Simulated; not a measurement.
# O2S6Na6P2, RPBE: a self-consistent calculation at fixed positions

Program: an electronic-structure code (development build), plane waves with its own PAW datasets. The cell is disordered. It was generated, and needn't be a real material.

## Input

Lengths are in Å, energies in eV and positions fractional. Keys for the starting density, mixing and convergence are left out.

```yaml
crystal:
  lattice:
    - [5.281564, -0.382094, -0.333891]
    - [-0.528213, 7.82227, 2.12017]
    - [1.698257, -0.484128, 7.759223]
  atoms:
    - { symbol: O, position: [0.190037, 0.417559, 0.173356] }
    - { symbol: O, position: [0.997342, 0.186024, 0.220978] }
    - { symbol: S, position: [0.075152, 0.036412, 0.022681] }
    - { symbol: S, position: [0.337744, 0.864757, 0.181547] }
    - { symbol: Na, position: [0.452619, 0.771606, 0.852699] }
    - { symbol: Na, position: [0.620652, 0.694478, 0.412439] }
    - { symbol: Na, position: [0.624244, 0.153265, 0.930179] }
    - { symbol: Na, position: [0.881309, 0.543153, 0.73715] }
    - { symbol: S, position: [0.30231, 0.410664, 0.89712] }
    - { symbol: S, position: [0.023231, 0.923977, 0.763203] }
    - { symbol: S, position: [0.167835, 0.837516, 0.491062] }
    - { symbol: S, position: [0.962735, 0.603983, 0.068645] }
    - { symbol: P, position: [0.107664, 0.585439, 0.356157] }
    - { symbol: P, position: [0.471127, 0.086984, 0.614774] }
    - { symbol: Na, position: [0.014298, 0.235781, 0.532912] }
    - { symbol: Na, position: [0.591772, 0.324343, 0.28594] }
kpoints:
  mp_grid: { grid: [4, 3, 3], shift: [0.5, 0.5, 0.5] }
magnetization:
  spin_polarized: false
scf:
  occupations: { method: fermi_dirac }
  lower_state_search: "off"
hamiltonian:
  pseudopotentials: { kind: paw }
  xc: rpbe
basis:
  ecutwfc: 420
```

## Result

- Free energy: -17018.5701 eV per cell, -1063.6606 eV per atom (its zero depends on the PAW datasets)
- Energy extrapolated to zero smearing: -17018.4358 eV per cell
- Valence electrons: 112
- k-points at the start of the run: 18
- Spin: not polarised

Electrons near each atom are the smooth valence density's integral over a sphere (radii in Å: O 0.95, S 1.32, Na 1.40, P 1.39). The spheres may overlap, only waves up to 11 Å⁻¹ are summed, and the values aren't ionic charges.

| Atom | Electrons |
|---|---|
| O 1 | 5.38 |
| O 2 | 5.34 |
| S 3 | 5.07 |
| S 4 | 5.22 |
| Na 5 | 8.30 |
| Na 6 | 8.26 |
| Na 7 | 8.29 |
| Na 8 | 8.26 |
| S 9 | 5.08 |
| S 10 | 5.22 |
| S 11 | 5.23 |
| S 12 | 5.13 |
| P 13 | 4.34 |
| P 14 | 4.17 |
| Na 15 | 8.27 |
| Na 16 | 8.24 |

Long-wave Fourier components of the smooth valence density, as the integral over the cell of the density times exp(-iG·r), in electrons:

| h k l | d, Å | Re | Im |
|---|---|---|---|
| 0 1 0 | 7.849 | -3.30 | -2.43 |
| 0 0 1 | 7.685 | 4.28 | -3.10 |
| 0 1 1 | 6.180 | -5.28 | 3.75 |
| 1 0 0 | 5.152 | 6.15 | -4.21 |
| 0 1 -1 | 4.991 | 10.4 | -9.03 |
| 1 -1 0 | 4.724 | -8.38 | 2.21 |
| 1 0 1 | 4.708 | -8.88 | -4.33 |
| 1 -1 1 | 4.110 | -2.51 | -4.06 |
| 1 1 0 | 3.984 | 0.82 | -11.0 |
| 1 1 1 | 3.969 | 1.20 | 6.91 |
| 1 0 -1 | 3.949 | -1.10 | -4.21 |
| 1 -1 -1 | 3.945 | -10.3 | 5.42 |
| 0 2 0 | 3.925 | -12.9 | -4.93 |
| 0 0 2 | 3.842 | -4.43 | 10.4 |

This state isn't known to be the ground state.
